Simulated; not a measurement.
# Eu2O6Ti2, r2SCAN: a self-consistent calculation at fixed positions

Program: an electronic-structure code (development build), plane waves with its own PAW datasets. The cell is a known structure type with other elements put in, at an estimated volume. It was generated, and needn't be a real material.

## Input

Lengths are in Å, energies in eV and positions fractional. Keys for the starting density, mixing and convergence are left out.

```yaml
crystal:
  lattice:
    - [0.0, 5.591605, 0.0]
    - [5.591605, 0.0, 0.0]
    - [2.795802, 2.795802, -3.955013]
  atoms:
    - { symbol: Eu, position: [0.75, 0.25, 0.5] }
    - { symbol: Eu, position: [0.25, 0.75, 0.5] }
    - { symbol: O, position: [0.25, 0.25, 0.5] }
    - { symbol: O, position: [0.75, 0.75, 0.5] }
    - { symbol: Ti, position: [0.0, 0.0, 0.0] }
    - { symbol: Ti, position: [0.5, 0.5, 0.0] }
    - { symbol: O, position: [0.7451, 0.2451, 0.0] }
    - { symbol: O, position: [0.2451, 0.2549, 0.0] }
    - { symbol: O, position: [0.2549, 0.7549, 0.0] }
    - { symbol: O, position: [0.7549, 0.7451, 0.0] }
kpoints:
  mp_grid: { grid: [4, 4, 5], shift: [0.0, 0.0, 0.0] }
magnetization:
  spin_polarized: false
scf:
  occupations: { method: methfessel_paxton, width: 0.0337 }
hamiltonian:
  pseudopotentials: { kind: paw }
  xc: r2scan
basis:
  ecutwfc: 500
```

## Result

- Free energy: -25984.5329 eV per cell, -2598.4533 eV per atom (its zero depends on the PAW datasets)
- Energy extrapolated to zero smearing: -25984.5321 eV per cell
- Valence electrons: 94
- k-points at the start of the run: 42 (the crystal's symmetry wasn't imposed)
- Spin: not polarised

Electrons near each atom are the smooth valence density's integral over a sphere (radii in Å: Eu 1.40, O 0.95, Ti 1.40). The spheres may overlap, only waves up to 11 Å⁻¹ are summed, and the values aren't ionic charges.

| Atom | Electrons |
|---|---|
| Eu 1 | 14.62 |
| Eu 2 | 14.62 |
| O 3 | 5.75 |
| O 4 | 5.75 |
| Ti 5 | 11.89 |
| Ti 6 | 11.89 |
| O 7 | 5.75 |
| O 8 | 5.75 |
| O 9 | 5.75 |
| O 10 | 5.75 |

Long-wave Fourier components of the smooth valence density, as its integral over the cell times exp(-iG·r), in electrons:

| h k l | d, Å | Re | Im |
|---|---|---|---|
| 0 0 1 | 3.955 | 3.99 | 0.00 |
| 1 -1 0 | 3.954 | 3.97 | 0.00 |
| 1 1 1 | 3.954 | 3.98 | 0.00 |
| 1 1 0 | 2.796 | 23.0 | 0.00 |
| 1 -1 1 | 2.796 | 23.0 | 0.00 |
| 1 -1 -1 | 2.796 | 23.0 | 0.00 |
| 1 1 2 | 2.796 | 23.0 | 0.00 |
| 0 2 1 | 2.796 | 23.0 | 0.00 |
| 2 0 1 | 2.796 | 23.0 | 0.00 |
| 1 2 1 | 2.384 | 0.94 | 0.00 |
| 2 1 1 | 2.384 | -0.94 | 0.00 |
| 1 -2 0 | 2.384 | -0.93 | 0.00 |
| 2 -1 0 | 2.384 | 0.93 | 0.00 |
| 1 -2 -1 | 2.384 | -0.93 | 0.00 |

This state isn't known to be the ground state.
